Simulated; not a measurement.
# S2TbK, PBE: a self-consistent calculation at fixed positions

Program: an electronic-structure code (development build), plane waves with its own PAW datasets. The cell is a known structure type with other elements put in, then strained and with its atoms displaced. It was generated, and needn't be a real material.

## Input

Lengths are in Å, energies in eV and positions fractional. Keys for the starting density, mixing and convergence are left out.

```yaml
crystal:
  lattice:
    - [4.256614, -0.030916, 0.012197]
    - [-2.155081, 3.691465, 0.01089]
    - [-2.116329, 1.274413, 7.212246]
  atoms:
    - { symbol: S, position: [0.215514, 0.780216, 0.697586] }
    - { symbol: S, position: [0.785836, 0.261541, 0.30972] }
    - { symbol: Tb, position: [0.501565, 0.519091, 0.48153] }
    - { symbol: K, position: [0.937776, 0.977142, 0.015719] }
kpoints:
  mp_grid: { grid: [5, 5, 3], shift: [0.0, 0.5, 0.0] }
magnetization:
  spin_polarized: false
scf:
  occupations: { method: fermi_dirac }
  lower_state_search: "off"
hamiltonian:
  pseudopotentials: { kind: paw }
  xc: pbe
basis:
  ecutwfc: 420
```

## Result

- Free energy: -13287.3881 eV per cell, -3321.8470 eV per atom (its zero depends on the PAW datasets)
- Energy extrapolated to zero smearing: -13286.9807 eV per cell
- Valence electrons: 40
- k-points at the start of the run: 38
- Spin: not polarised

Electrons near each atom are the smooth valence density's integral over a sphere (radii in Å: S 1.32, Tb 1.40, K 1.40). The spheres may overlap, only waves up to 11 Å⁻¹ are summed, and the values aren't ionic charges.

| Atom | Electrons |
|---|---|
| S 1 | 5.26 |
| S 2 | 5.38 |
| Tb 3 | 16.77 |
| K 4 | 7.84 |

Long-wave Fourier components of the smooth valence density, as its integral over the cell times exp(-iG·r), in electrons:

| h k l | d, Å | Re | Im |
|---|---|---|---|
| 0 0 1 | 7.212 | -12.8 | -2.61 |
| 1 -1 -1 | 3.653 | -7.12 | 2.14 |
| 0 1 0 | 3.618 | -6.81 | 2.33 |
| 1 0 0 | 3.615 | -6.11 | 2.38 |
| 0 0 2 | 3.606 | 13.1 | 2.14 |
| 1 -1 0 | 3.507 | 11.9 | 1.98 |
| 0 1 1 | 3.490 | 12.2 | 1.21 |
| 1 0 -1 | 3.457 | 11.1 | 0.95 |
| 1 -1 -2 | 3.057 | 21.3 | 1.65 |
| 1 0 1 | 3.045 | 21.2 | 2.59 |
| 0 1 -1 | 3.027 | 21.3 | -2.06 |
| 1 -1 1 | 2.816 | -3.31 | -1.46 |
| 0 1 2 | 2.814 | -3.45 | -1.99 |
| 1 0 -2 | 2.781 | -4.59 | 5.33 |

This state isn't known to be the ground state.
